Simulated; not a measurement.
# Ni5Eu, PBE: a self-consistent calculation at fixed positions

Program: an electronic-structure code (development build), plane waves with its own PAW datasets. The cell matches entry 1525166 of the Crystallography Open Database, at 0.961 times its volume per atom.

## Input

Lengths are in Å, energies in eV and positions fractional. Keys for the starting density, mixing and convergence are left out.

```yaml
crystal:
  lattice:
    - [4.85443354, 0.0, 0.0]
    - [-2.42721677, 4.20405785, 0.0]
    - [0.0, 0.0, 3.87861347]
  atoms:
    - { symbol: Ni, position: [0.3333, 0.6667, 0.0] }
    - { symbol: Ni, position: [0.6666, 0.3333, 0.0] }
    - { symbol: Eu, position: [0.0, 0.0, 0.0] }
    - { symbol: Ni, position: [0.5, 0.0, 0.5] }
    - { symbol: Ni, position: [0.5, 0.5, 0.5] }
    - { symbol: Ni, position: [0.0, 0.5, 0.5] }
kpoints:
  mp_grid: { grid: [4, 4, 5], shift: [0.0, 0.0, 0.0] }
magnetization:
  spin_polarized: true
scf:
  occupations: { method: fermi_dirac }
hamiltonian:
  pseudopotentials: { kind: paw }
  xc: pbe
basis:
  ecutwfc: 420
```

## Result

- Free energy: -37966.1243 eV per cell, -6327.6874 eV per atom (its zero depends on the PAW datasets)
- Energy extrapolated to zero smearing: -37965.9453 eV per cell
- Valence electrons: 107
- k-points at the start of the run: 21
- Spin: collinear
- Total spin moment of the cell: about 4.7 μB

Electrons near each atom are the smooth valence density's integral over a sphere (radii in Å: Ni 1.38, Eu 1.40). The spheres may overlap, only waves up to 11 Å⁻¹ are summed, and the values aren't ionic charges. The spin moments are the program's own, from other spheres that don't overlap.

| Atom | Electrons | Spin moment, μB |
|---|---|---|
| Ni 1 | 17.95 | -0.41 |
| Ni 2 | 17.95 | -0.41 |
| Eu 3 | 14.89 | 6.43 |
| Ni 4 | 17.96 | -0.43 |
| Ni 5 | 17.96 | -0.43 |
| Ni 6 | 17.96 | -0.43 |

Long-wave Fourier components of the smooth valence density, as its integral over the cell times exp(-iG·r), in electrons:

| h k l | d, Å | Re | Im |
|---|---|---|---|
| 1 0 0 | 4.204 | -18.6 | 0.00 |
| 1 -1 0 | 4.204 | -18.6 | 0.00 |
| 0 1 0 | 4.204 | -18.6 | 0.00 |
| 0 0 1 | 3.879 | -3.27 | 0.00 |
| 1 0 1 | 2.851 | 9.21 | 0.00 |
| 1 0 -1 | 2.851 | 9.21 | 0.00 |
| 1 -1 1 | 2.851 | 9.21 | 0.00 |
| 1 -1 -1 | 2.851 | 9.21 | 0.00 |
| 0 1 1 | 2.851 | 9.22 | 0.00 |
| 0 1 -1 | 2.851 | 9.22 | 0.00 |
| 2 -1 0 | 2.427 | 19.7 | 0.02 |
| 1 1 0 | 2.427 | 19.7 | 0.01 |
| 1 -2 0 | 2.427 | 19.7 | 0.01 |
| 2 0 0 | 2.102 | 28.1 | -0.01 |

This state isn't known to be the ground state.
